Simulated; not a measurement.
# Tm5H10, RPBE: a self-consistent calculation at fixed positions

Program: an electronic-structure code (development build), plane waves with its own PAW datasets. The cell is a slab in vacuum. It was generated, and needn't be a real material.

## Input

Lengths are in Å, energies in eV and positions fractional. Keys for the starting density, mixing and convergence are left out.

```yaml
crystal:
  lattice:
    - [3.6105, 0.0, 0.0]
    - [1.765865, 3.111152, 0.0]
    - [0.0, 0.0, 30.34575674]
  atoms:
    - { symbol: Tm, position: [0.236619, 0.094388, 0.30489357] }
    - { symbol: Tm, position: [0.507317, 0.475366, 0.40719634] }
    - { symbol: Tm, position: [0.859531, 0.823607, 0.50399972] }
    - { symbol: Tm, position: [0.237459, 0.093758, 0.59612084] }
    - { symbol: Tm, position: [0.553991, 0.404286, 0.69023921] }
    - { symbol: H, position: [0.409196, 0.480542, 0.32643872] }
    - { symbol: H, position: [0.816054, 0.840697, 0.42751709] }
    - { symbol: H, position: [0.167926, 0.152894, 0.52138276] }
    - { symbol: H, position: [0.412476, 0.557213, 0.62290487] }
    - { symbol: H, position: [0.846758, 0.820054, 0.71989494] }
    - { symbol: H, position: [0.824368, 0.839921, 0.28010506] }
    - { symbol: H, position: [0.159171, 0.140908, 0.37396205] }
    - { symbol: H, position: [0.500313, 0.460712, 0.46979198] }
    - { symbol: H, position: [0.778696, 0.834273, 0.57142003] }
    - { symbol: H, position: [0.144644, 0.121368, 0.66949644] }
kpoints:
  mp_grid: { grid: [6, 6, 1], shift: [0.5, 0.5, 0.0] }
magnetization:
  spin_polarized: false
scf:
  occupations: { method: fermi_dirac }
  lower_state_search: "off"
hamiltonian:
  pseudopotentials: { kind: paw }
  xc: rpbe
efield:
  axis: 3
  dipole_correction: true
basis:
  ecutwfc: 420
```

## Result

- Free energy: -64781.5754 eV per cell, -4318.7717 eV per atom (its zero depends on the PAW datasets)
- Energy extrapolated to zero smearing: -64780.6521 eV per cell
- Valence electrons: 125
- k-points at the start of the run: 18
- Spin: not polarised

Electrons near each atom are the smooth valence density's integral over a sphere (radii in Å: Tm 1.40, H 0.66). The spheres may overlap, only waves up to 11 Å⁻¹ are summed, and the values aren't ionic charges.

| Atom | Electrons |
|---|---|
| Tm 1 | 21.02 |
| Tm 2 | 20.99 |
| Tm 3 | 20.96 |
| Tm 4 | 21.05 |
| Tm 5 | 20.96 |
| H 6 | 0.74 |
| H 7 | 0.72 |
| H 8 | 0.73 |
| H 9 | 0.74 |
| H 10 | 0.69 |
| H 11 | 0.70 |
| H 12 | 0.70 |
| H 13 | 0.74 |
| H 14 | 0.76 |
| H 15 | 0.74 |

Long-wave Fourier components of the smooth valence density, as its integral over the cell times exp(-iG·r), in electrons:

| h k l | d, Å | Re | Im |
|---|---|---|---|
| 0 0 1 | 30.346 | -83.5 | 0.64 |
| 0 0 2 | 15.173 | 5.73 | -2.43 |
| 0 0 3 | 10.115 | 28.3 | 3.12 |
| 0 0 4 | 7.586 | -4.19 | -0.51 |
| 0 0 5 | 6.069 | -21.3 | -2.74 |
| 0 0 6 | 5.058 | 5.84 | 1.62 |
| 0 0 7 | 4.335 | 23.9 | 3.87 |
| 0 0 8 | 3.793 | -16.0 | -7.78 |
| 0 0 9 | 3.372 | -33.1 | 6.16 |
| 1 0 0 | 3.140 | -18.0 | -13.5 |
| 1 0 1 | 3.123 | -3.38 | -1.08 |
| 1 0 -1 | 3.123 | 18.1 | 9.04 |
| 0 1 0 | 3.111 | 5.59 | -14.1 |
| 1 1 0 | 3.106 | 8.91 | -6.19 |

This state isn't known to be the ground state.
